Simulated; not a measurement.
# FeNaF5, PBE +U with spin-orbit coupling: a self-consistent calculation at fixed positions

Program: an electronic-structure code (development build), plane waves with its own PAW datasets. The cell is a known structure type with other elements put in, then strained and with its atoms displaced. It was generated, and needn't be a real material.

## Input

Lengths are in Å, energies in eV and positions fractional. Keys for the starting density, mixing and convergence are left out.

```yaml
crystal:
  lattice:
    - [0.021555, -0.039169, 3.611145]
    - [3.869509, -3.177398, 1.862228]
    - [3.895604, 3.234465, -1.817216]
  atoms:
    - { symbol: Fe, position: [0.009491, 0.002212, 0.013213], spin: 4, spin_axis: [0.72415, 0.60125, -0.3378] }
    - { symbol: Na, position: [0.010366, 0.515105, 0.512563] }
    - { symbol: F, position: [0.999279, 0.738375, 0.74624] }
    - { symbol: F, position: [0.003062, 0.270027, 0.235048] }
    - { symbol: F, position: [0.530867, 0.49238, 0.505807] }
    - { symbol: F, position: [0.723427, 0.794332, 0.202391] }
    - { symbol: F, position: [0.295591, 0.211576, 0.775139] }
kpoints:
  mp_grid: { grid: [6, 4, 4], shift: [0.0, 0.5, 0.5] }
magnetization:
  noncollinear: true
  spin_orbit: true
scf:
  occupations: { method: fermi_dirac }
hamiltonian:
  pseudopotentials: { kind: paw_fr }
  xc: pbe
  hubbard:
    projectors: all-electron-ortho-atomic
    sites: [{ species: Fe, l: d, u_eff: 4.28 }]
basis:
  ecutwfc: 420
```

## Result

- Free energy: -10002.8671 eV per cell, -1428.9810 eV per atom (its zero depends on the PAW datasets)
- Energy extrapolated to zero smearing: -10002.7872 eV per cell
- Valence electrons: 60
- k-points at the start of the run: 96
- Spin: spinor wavefunctions
- Total spin moment of the cell: about (0.4, 4.0, -0.9) μB

Electrons near each atom are the smooth valence density's integral over a sphere (radii in Å: Fe 1.40, Na 1.40, F 0.96). The spheres may overlap, only waves up to 11 Å⁻¹ are summed, and the values aren't ionic charges. The spin moments are the program's own, under a smooth weight round each atom that overlaps its neighbours', so an atom can show some of a neighbour's spin and they needn't add up to the total.

| Atom | Electrons | Spin moment (x, y, z), μB |
|---|---|---|
| Fe 1 | 14.81 | 0.38, 4.00, -0.89 |
| Na 2 | 11.00 | -0.01, -0.07, 0.02 |
| F 3 | 6.64 | 0.01, 0.05, -0.01 |
| F 4 | 6.64 | 0.03, 0.29, -0.06 |
| F 5 | 6.57 | -0.04, -0.47, 0.12 |
| F 6 | 6.67 | 0.02, 0.23, -0.05 |
| F 7 | 6.65 | 0.01, 0.14, -0.03 |

Eigenvalues of the Hubbard occupation matrices (spin and orbital together):

- Fe 1 3d: 0.03 0.10 0.11 0.18 0.26 0.98 0.99 0.99 0.99 0.99

Long-wave Fourier components of the smooth valence density, as its integral over the cell times exp(-iG·r), in electrons:

| h k l | d, Å | Re | Im |
|---|---|---|---|
| 0 0 1 | 4.962 | 2.48 | -0.01 |
| 0 1 0 | 4.889 | 1.19 | 0.21 |
| 0 1 1 | 3.882 | 25.4 | -2.16 |
| 1 1 0 | 3.289 | -2.49 | 0.40 |
| 1 0 -1 | 3.259 | -0.70 | 0.74 |
| 0 1 -1 | 3.186 | 25.0 | 1.08 |
| 1 1 -1 | 3.171 | 20.7 | -0.43 |
| 1 0 0 | 3.112 | 21.1 | 0.04 |
| 0 0 2 | 2.481 | 2.46 | -5.31 |
| 1 2 0 | 2.459 | -1.30 | -1.11 |
| 1 0 -2 | 2.452 | -0.57 | 3.82 |
| 1 1 1 | 2.450 | -0.58 | -2.33 |
| 0 2 0 | 2.445 | 2.84 | -0.18 |
| 0 1 2 | 2.410 | 0.99 | 0.13 |

This state isn't known to be the ground state.
